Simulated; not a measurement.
# Sb2Ag6S6, r2SCAN: a self-consistent calculation at fixed positions

Program: an electronic-structure code (development build), plane waves with its own PAW datasets. The cell is strained, with displaced atoms. It was generated, and needn't be a real material.

## Input

Lengths are in Å, energies in eV and positions fractional. Keys for the starting density, mixing and convergence are left out.

```yaml
crystal:
  lattice:
    - [5.606922, 2.916501, 2.858076]
    - [-5.512535, 2.873612, 2.725792]
    - [0.010051, -5.99356, 3.015101]
  atoms:
    - { symbol: Sb, position: [0.010628, 0.098956, 0.036773] }
    - { symbol: Sb, position: [0.488426, 0.482997, 0.530081] }
    - { symbol: Ag, position: [0.444176, 0.269218, 0.86401] }
    - { symbol: Ag, position: [0.907565, 0.434092, 0.263221] }
    - { symbol: Ag, position: [0.275861, 0.883357, 0.49091] }
    - { symbol: Ag, position: [0.421168, 0.731286, 0.924441] }
    - { symbol: Ag, position: [0.762349, 0.994183, 0.450111] }
    - { symbol: Ag, position: [0.988671, 0.431723, 0.757338] }
    - { symbol: S, position: [0.589834, 0.242692, 0.274525] }
    - { symbol: S, position: [0.257638, 0.591183, 0.228343] }
    - { symbol: S, position: [0.266849, 0.238276, 0.573673] }
    - { symbol: S, position: [0.724456, 0.738496, 0.107345] }
    - { symbol: S, position: [0.719375, 0.039889, 0.728287] }
    - { symbol: S, position: [0.083937, 0.771599, 0.75562] }
kpoints:
  mp_grid: { grid: [3, 3, 3], shift: [0.0, 0.5, 0.0] }
magnetization:
  spin_polarized: false
scf:
  occupations: { method: fermi_dirac }
  lower_state_search: "off"
hamiltonian:
  pseudopotentials: { kind: paw }
  xc: r2scan
basis:
  ecutwfc: 500
```

## Result

- Free energy: -64052.2462 eV per cell, -4575.1604 eV per atom (its zero depends on the PAW datasets)
- Energy extrapolated to zero smearing: -64052.2362 eV per cell
- Valence electrons: 180
- k-points at the start of the run: 14
- Spin: not polarised

Electrons near each atom are the smooth valence density's integral over a sphere (radii in Å: Sb 1.40, Ag 1.40, S 1.32). The spheres may overlap, only waves up to 11 Å⁻¹ are summed, and the values aren't ionic charges.

| Atom | Electrons |
|---|---|
| Sb 1 | 12.90 |
| Sb 2 | 13.53 |
| Ag 3 | 18.33 |
| Ag 4 | 18.27 |
| Ag 5 | 18.23 |
| Ag 6 | 18.25 |
| Ag 7 | 18.58 |
| Ag 8 | 18.19 |
| S 9 | 5.50 |
| S 10 | 5.43 |
| S 11 | 6.29 |
| S 12 | 5.42 |
| S 13 | 6.02 |
| S 14 | 5.48 |

Long-wave Fourier components of the smooth valence density, as its integral over the cell times exp(-iG·r), in electrons:

| h k l | d, Å | Re | Im |
|---|---|---|---|
| 1 0 0 | 6.343 | -3.62 | -4.93 |
| 0 0 1 | 6.330 | -8.80 | 13.2 |
| 0 1 0 | 6.195 | -6.27 | -9.11 |
| 1 -1 0 | 5.558 | -18.3 | 15.6 |
| 1 0 -1 | 5.245 | -17.7 | 8.64 |
| 0 1 -1 | 5.206 | -14.2 | -0.44 |
| 1 -1 1 | 4.201 | 10.7 | 10.3 |
| 1 -1 -1 | 4.153 | 6.16 | 2.75 |
| 1 0 1 | 3.976 | 19.8 | -17.4 |
| 0 1 1 | 3.918 | -6.29 | -8.16 |
| 1 1 -1 | 3.868 | 4.76 | -6.83 |
| 1 1 0 | 3.794 | 10.2 | -7.59 |
| 2 -1 0 | 3.364 | -44.8 | 12.6 |
| 1 -2 0 | 3.297 | 30.4 | 21.8 |

This state isn't known to be the ground state.
